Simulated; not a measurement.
# O7As2Au2, r2SCAN: a self-consistent calculation at fixed positions

Program: an electronic-structure code (development build), plane waves with its own PAW datasets. The cell is a known structure type with other elements put in, at an estimated volume. It was generated, and needn't be a real material.

## Input

Lengths are in Å, energies in eV and positions fractional. Keys for the starting density, mixing and convergence are left out.

```yaml
crystal:
  lattice:
    - [3.360258, 4.341694, 0.0]
    - [3.360258, -4.341694, 0.0]
    - [1.165791, 0.0, -4.717814]
  atoms:
    - { symbol: O, position: [0.395, 0.065, 0.292] }
    - { symbol: O, position: [0.935, 0.605, 0.708] }
    - { symbol: O, position: [0.605, 0.935, 0.708] }
    - { symbol: O, position: [0.065, 0.395, 0.292] }
    - { symbol: As, position: [0.23, 0.23, 0.108] }
    - { symbol: As, position: [0.77, 0.77, 0.892] }
    - { symbol: O, position: [0.406, 0.406, 0.761] }
    - { symbol: O, position: [0.594, 0.594, 0.239] }
    - { symbol: O, position: [0.0, 0.0, 0.0] }
    - { symbol: Au, position: [0.303, 0.697, 0.5] }
    - { symbol: Au, position: [0.697, 0.303, 0.5] }
kpoints:
  mp_grid: { grid: [4, 4, 4], shift: [0.5, 0.5, 0.5] }
magnetization:
  spin_polarized: false
scf:
  occupations: { method: fermi_dirac, width: 0.0184 }
  lower_state_search: "off"
hamiltonian:
  pseudopotentials: { kind: paw }
  xc: r2scan
basis:
  ecutwfc: 500
```

## Result

- Free energy: -40023.0784 eV per cell, -3638.4617 eV per atom (its zero depends on the PAW datasets)
- Energy extrapolated to zero smearing: -40023.0765 eV per cell
- Valence electrons: 110
- k-points at the start of the run: 20
- Spin: not polarised

Electrons near each atom are the smooth valence density's integral over a sphere (radii in Å: O 0.95, As 1.40, Au 1.40). The spheres may overlap, only waves up to 11 Å⁻¹ are summed, and the values aren't ionic charges.

| Atom | Electrons |
|---|---|
| O 1 | 5.82 |
| O 2 | 5.82 |
| O 3 | 5.82 |
| O 4 | 5.82 |
| As 5 | 16.19 |
| As 6 | 16.19 |
| O 7 | 5.73 |
| O 8 | 5.73 |
| O 9 | 5.90 |
| Au 10 | 18.07 |
| Au 11 | 18.07 |

Long-wave Fourier components of the smooth valence density, as its integral over the cell times exp(-iG·r), in electrons:

| h k l | d, Å | Re | Im |
|---|---|---|---|
| 0 1 0 | 5.216 | -9.43 | 0.00 |
| 1 0 0 | 5.216 | -9.43 | 0.00 |
| 0 0 1 | 4.718 | -11.1 | 0.00 |
| 1 -1 0 | 4.342 | 5.82 | 0.00 |
| 0 1 1 | 3.890 | -2.76 | 0.00 |
| 1 0 1 | 3.890 | -2.76 | 0.00 |
| 1 1 0 | 3.262 | -4.83 | 0.00 |
| 0 1 -1 | 3.206 | 30.4 | 0.00 |
| 1 0 -1 | 3.206 | 30.4 | 0.00 |
| 1 -1 1 | 3.195 | 42.6 | 0.00 |
| 1 -1 -1 | 3.195 | 42.6 | 0.00 |
| 1 1 1 | 3.047 | -44.7 | 0.00 |
| 1 -2 0 | 2.646 | 15.1 | 0.00 |
| 2 -1 0 | 2.646 | 15.1 | 0.00 |

This state isn't known to be the ground state.
